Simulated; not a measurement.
# Ba2YMoO6, r2SCAN: a self-consistent calculation at fixed positions

Program: an electronic-structure code (development build), plane waves with its own PAW datasets. The cell is a known structure type with other elements put in, at an estimated volume. It was generated, and needn't be a real material.

## Input

Lengths are in Å, energies in eV and positions fractional. Keys for the starting density, mixing and convergence are left out.

```yaml
crystal:
  lattice:
    - [0.0, 4.15560195, 4.15560195]
    - [4.15560195, 0.0, 4.15560195]
    - [4.15560195, 4.15560195, 0.0]
  atoms:
    - { symbol: Ba, position: [0.25, 0.25, 0.25] }
    - { symbol: Ba, position: [0.75, 0.75, 0.75] }
    - { symbol: "Y", position: [0.0, 0.0, 0.0] }
    - { symbol: Mo, position: [0.5, 0.5, 0.5] }
    - { symbol: O, position: [0.72814, 0.27186, 0.27186] }
    - { symbol: O, position: [0.27186, 0.72814, 0.27186] }
    - { symbol: O, position: [0.27186, 0.72814, 0.72814] }
    - { symbol: O, position: [0.72814, 0.27186, 0.72814] }
    - { symbol: O, position: [0.27186, 0.27186, 0.72814] }
    - { symbol: O, position: [0.72814, 0.72814, 0.27186] }
kpoints:
  mp_grid: { grid: [4, 4, 4], shift: [0.0, 0.0, 0.0] }
magnetization:
  spin_polarized: false
scf:
  occupations: { method: fermi_dirac }
  lower_state_search: "off"
hamiltonian:
  pseudopotentials: { kind: paw }
  xc: r2scan
basis:
  ecutwfc: 500
```

## Result

- Free energy: -24182.4608 eV per cell, -2418.2461 eV per atom (its zero depends on the PAW datasets)
- Energy extrapolated to zero smearing: -24182.4026 eV per cell
- Valence electrons: 81
- k-points at the start of the run: 8
- Spin: not polarised

Electrons near each atom are the smooth valence density's integral over a sphere (radii in Å: Ba 1.40, Y 1.40, Mo 1.40, O 0.95). The spheres may overlap, only waves up to 11 Å⁻¹ are summed, and the values aren't ionic charges.

| Atom | Electrons |
|---|---|
| Ba 1 | 7.37 |
| Ba 2 | 7.37 |
| Y 3 | 9.13 |
| Mo 4 | 14.07 |
| O 5 | 5.79 |
| O 6 | 5.79 |
| O 7 | 5.79 |
| O 8 | 5.79 |
| O 9 | 5.79 |
| O 10 | 5.79 |

Long-wave Fourier components of the smooth valence density, as its integral over the cell times exp(-iG·r), in electrons:

| h k l | d, Å | Re | Im |
|---|---|---|---|
| 0 0 1 | 4.798 | -7.25 | 0.00 |
| 0 1 0 | 4.798 | -7.25 | 0.00 |
| 1 0 0 | 4.798 | -7.25 | 0.00 |
| 1 1 1 | 4.798 | -7.25 | 0.00 |
| 0 1 1 | 4.156 | 17.0 | 0.00 |
| 1 0 1 | 4.156 | 17.0 | 0.00 |
| 1 1 0 | 4.156 | 17.0 | 0.00 |
| 0 1 -1 | 2.938 | 10.7 | 0.00 |
| 1 0 -1 | 2.938 | 10.7 | 0.00 |
| 1 1 2 | 2.938 | 10.7 | 0.00 |
| 1 -1 0 | 2.938 | 10.7 | 0.00 |
| 1 2 1 | 2.938 | 10.7 | 0.00 |
| 2 1 1 | 2.938 | 10.7 | 0.00 |
| 0 1 2 | 2.506 | -0.89 | 0.00 |

This state isn't known to be the ground state.
